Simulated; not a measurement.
# AuEu3O5, PBE: a self-consistent calculation at fixed positions

Program: an electronic-structure code (development build), plane waves with its own PAW datasets. The cell is a crystal's, with a point defect. It was generated, and needn't be a real material.

## Input

Lengths are in Å, energies in eV and positions fractional. Keys for the starting density, mixing and convergence are left out.

```yaml
crystal:
  lattice:
    - [3.629077, -0.063523, -0.082254]
    - [-0.183644, 5.650177, 0.333012]
    - [-1.703959, 0.303906, 6.571117]
  atoms:
    - { symbol: Au, position: [0.011991, 0.979005, 0.008476] }
    - { symbol: Eu, position: [0.415639, 0.487817, 0.245923] }
    - { symbol: Eu, position: [0.602151, 0.524101, 0.76263] }
    - { symbol: O, position: [0.838686, 0.695792, 0.102742] }
    - { symbol: O, position: [0.468113, 0.742201, 0.482684] }
    - { symbol: O, position: [0.538377, 0.255201, 0.504503] }
    - { symbol: O, position: [0.13016, 0.774459, 0.811297] }
    - { symbol: O, position: [0.878228, 0.206491, 0.201483] }
    - { symbol: Eu, position: [0.954947, 0.003387, 0.48084] }
kpoints:
  mp_grid: { grid: [5, 3, 3], shift: [0.0, 0.5, 0.5] }
magnetization:
  spin_polarized: false
scf:
  occupations: { method: fermi_dirac, width: 0.0509 }
  lower_state_search: "off"
hamiltonian:
  pseudopotentials: { kind: paw }
  xc: pbe
total_charge: -1
basis:
  ecutwfc: 420
```

## Result

- Free energy: -42259.0438 eV per cell, -4695.4493 eV per atom (its zero depends on the PAW datasets)
- Energy extrapolated to zero smearing: -42258.7348 eV per cell
- Valence electrons: 101
- k-points at the start of the run: 23
- Spin: not polarised

Electrons near each atom are the smooth valence density's integral over a sphere (radii in Å: Au 1.40, Eu 1.40, O 0.95). The spheres may overlap, only waves up to 11 Å⁻¹ are summed, and the values aren't ionic charges.

| Atom | Electrons |
|---|---|
| Au 1 | 18.46 |
| Eu 2 | 15.22 |
| Eu 3 | 15.06 |
| O 4 | 5.87 |
| O 5 | 5.78 |
| O 6 | 5.78 |
| O 7 | 5.72 |
| O 8 | 5.73 |
| Eu 9 | 15.18 |

Long-wave Fourier components of the smooth valence density, as its integral over the cell times exp(-iG·r), in electrons:

| h k l | d, Å | Re | Im |
|---|---|---|---|
| 0 0 1 | 6.504 | 0.95 | -6.73 |
| 0 1 0 | 5.627 | 2.41 | 8.23 |
| 0 1 1 | 4.482 | -8.14 | 5.16 |
| 0 1 -1 | 4.060 | 9.22 | 8.06 |
| 1 0 -1 | 3.494 | 18.5 | 1.74 |
| 1 0 0 | 3.491 | 5.15 | 7.20 |
| 0 0 2 | 3.252 | 5.31 | -0.90 |
| 1 -1 -1 | 3.074 | -9.41 | -4.53 |
| 1 -1 0 | 2.997 | 34.1 | -2.83 |
| 0 1 2 | 2.946 | 34.5 | 3.28 |
| 1 1 0 | 2.938 | 40.5 | 2.77 |
| 1 1 -1 | 2.873 | -8.21 | -0.74 |
| 0 2 0 | 2.814 | 17.6 | -2.83 |
| 1 0 -2 | 2.783 | 15.8 | 4.16 |

This state isn't known to be the ground state.
